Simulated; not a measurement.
# K2Y, HSE06: a self-consistent calculation at fixed positions

Program: an electronic-structure code (development build), plane waves with its own PAW datasets. The cell is a known structure type with other elements put in, at an estimated volume. It was generated, and needn't be a real material.

## Input

Lengths are in Å, energies in eV and positions fractional. Keys for the starting density, mixing and convergence are left out.

```yaml
crystal:
  lattice:
    - [5.490036, 0.0, 0.0]
    - [-2.745018, 4.754515, 0.0]
    - [0.0, 0.0, 3.937037]
  atoms:
    - { symbol: K, position: [0.3333, 0.6667, 0.4783] }
    - { symbol: K, position: [0.6667, 0.3333, 0.5217] }
    - { symbol: "Y", position: [0.0, 0.0, 0.0] }
kpoints:
  mp_grid: { grid: [2, 2, 3], shift: [0, 0, 0] }
magnetization:
  spin_polarized: false
scf:
  occupations: { method: fermi_dirac }
hamiltonian:
  pseudopotentials: { kind: paw }
  xc: hse06
basis:
  ecutwfc: 420
```

## Result

The hybrid ran on the mesh above. Its free energy and density were then corrected to a 4×4×5 mesh, by adding the change that a PBE run showed between the two meshes.

- Free energy: -6925.2816 eV per cell, -2308.4272 eV per atom (its zero depends on the PAW datasets)
- Valence electrons: 29
- k-points at the start of the run: 6
- Spin: not polarised

Electrons near each atom are the smooth valence density's integral over a sphere (radii in Å: K 1.40, Y 1.40). The spheres may overlap, only waves up to 11 Å⁻¹ are summed, and the values aren't ionic charges.

| Atom | Electrons |
|---|---|
| K 1 | 7.93 |
| K 2 | 7.93 |
| Y 3 | 8.72 |

Long-wave Fourier components of the smooth valence density, as its integral over the cell times exp(-iG·r), in electrons:

| h k l | d, Å | Re | Im |
|---|---|---|---|
| 1 0 0 | 4.755 | 0.93 | 0.00 |
| 0 1 0 | 4.755 | 0.93 | 0.00 |
| 1 -1 0 | 4.755 | 0.92 | 0.00 |
| 0 0 1 | 3.937 | -5.52 | 0.00 |
| 0 1 1 | 3.032 | 11.2 | 0.00 |
| 0 1 -1 | 3.032 | 8.88 | 0.00 |
| 1 0 1 | 3.032 | 8.88 | 0.00 |
| 1 0 -1 | 3.032 | 11.2 | 0.00 |
| 1 -1 1 | 3.032 | 11.2 | 0.00 |
| 1 -1 -1 | 3.032 | 8.88 | 0.00 |
| 1 1 0 | 2.745 | 14.0 | 0.00 |
| 2 -1 0 | 2.745 | 14.0 | 0.00 |
| 1 -2 0 | 2.745 | 14.0 | 0.00 |
| 2 0 0 | 2.377 | 0.08 | 0.00 |

This state isn't known to be the ground state.
